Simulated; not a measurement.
# SnRuS4Cu2, LDA: a self-consistent calculation at fixed positions

Program: an electronic-structure code (development build), plane waves with its own PAW datasets. The cell is a known structure type with other elements put in, at an estimated volume. It was generated, and needn't be a real material.

## Input

Lengths are in Å, energies in eV and positions fractional. Keys for the starting density, mixing and convergence are left out.

```yaml
crystal:
  lattice:
    - [0.0, 5.45922557, 0.0]
    - [5.45922557, 0.0, 0.0]
    - [2.72961329, 2.72961329, -5.45811323]
  atoms:
    - { symbol: Sn, position: [0.5, 0.5, 0.0] }
    - { symbol: Ru, position: [0.0, 0.0, 0.0] }
    - { symbol: S, position: [0.3753, 0.3753, 0.7336] }
    - { symbol: S, position: [0.6247, 0.1089, 0.2664] }
    - { symbol: S, position: [0.8911, 0.8911, 0.7336] }
    - { symbol: S, position: [0.1089, 0.6247, 0.2664] }
    - { symbol: Cu, position: [0.75, 0.25, 0.5] }
    - { symbol: Cu, position: [0.25, 0.75, 0.5] }
kpoints:
  mp_grid: { grid: [4, 4, 4], shift: [0.0, 0.0, 0.5] }
magnetization:
  spin_polarized: false
scf:
  occupations: { method: gaussian, width: 0.0601 }
hamiltonian:
  pseudopotentials: { kind: paw }
  xc: lda
basis:
  ecutwfc: 420
```

## Result

- Free energy: -28228.2477 eV per cell, -3528.5310 eV per atom (its zero depends on the PAW datasets)
- Energy extrapolated to zero smearing: -28228.2426 eV per cell
- Valence electrons: 92
- k-points at the start of the run: 11
- Spin: not polarised

Electrons near each atom are the smooth valence density's integral over a sphere (radii in Å: Sn 1.40, Ru 1.40, S 1.32, Cu 1.40). The spheres may overlap, only waves up to 11 Å⁻¹ are summed, and the values aren't ionic charges.

| Atom | Electrons |
|---|---|
| Sn 1 | 12.39 |
| Ru 2 | 15.13 |
| S 3 | 5.41 |
| S 4 | 5.41 |
| S 5 | 5.41 |
| S 6 | 5.41 |
| Cu 7 | 18.77 |
| Cu 8 | 18.77 |

Long-wave Fourier components of the smooth valence density, as its integral over the cell times exp(-iG·r), in electrons:

| h k l | d, Å | Re | Im |
|---|---|---|---|
| 0 0 1 | 5.458 | -11.6 | 0.00 |
| 0 1 0 | 4.883 | 2.64 | 0.00 |
| 0 1 1 | 4.883 | 2.64 | 0.00 |
| 1 0 0 | 4.883 | 2.64 | 0.00 |
| 1 0 1 | 4.883 | 2.64 | 0.00 |
| 1 -1 0 | 3.860 | -10.7 | 0.00 |
| 1 1 1 | 3.860 | -10.7 | 0.00 |
| 1 1 2 | 3.152 | 48.2 | -11.1 |
| 1 -1 1 | 3.152 | 48.2 | 11.1 |
| 1 -1 -1 | 3.152 | 48.2 | -11.1 |
| 1 1 0 | 3.152 | 48.2 | 11.1 |
| 0 1 2 | 3.028 | 1.15 | 0.00 |
| 0 1 -1 | 3.028 | 1.15 | 0.00 |
| 1 0 2 | 3.028 | 1.15 | 0.00 |

This state isn't known to be the ground state.
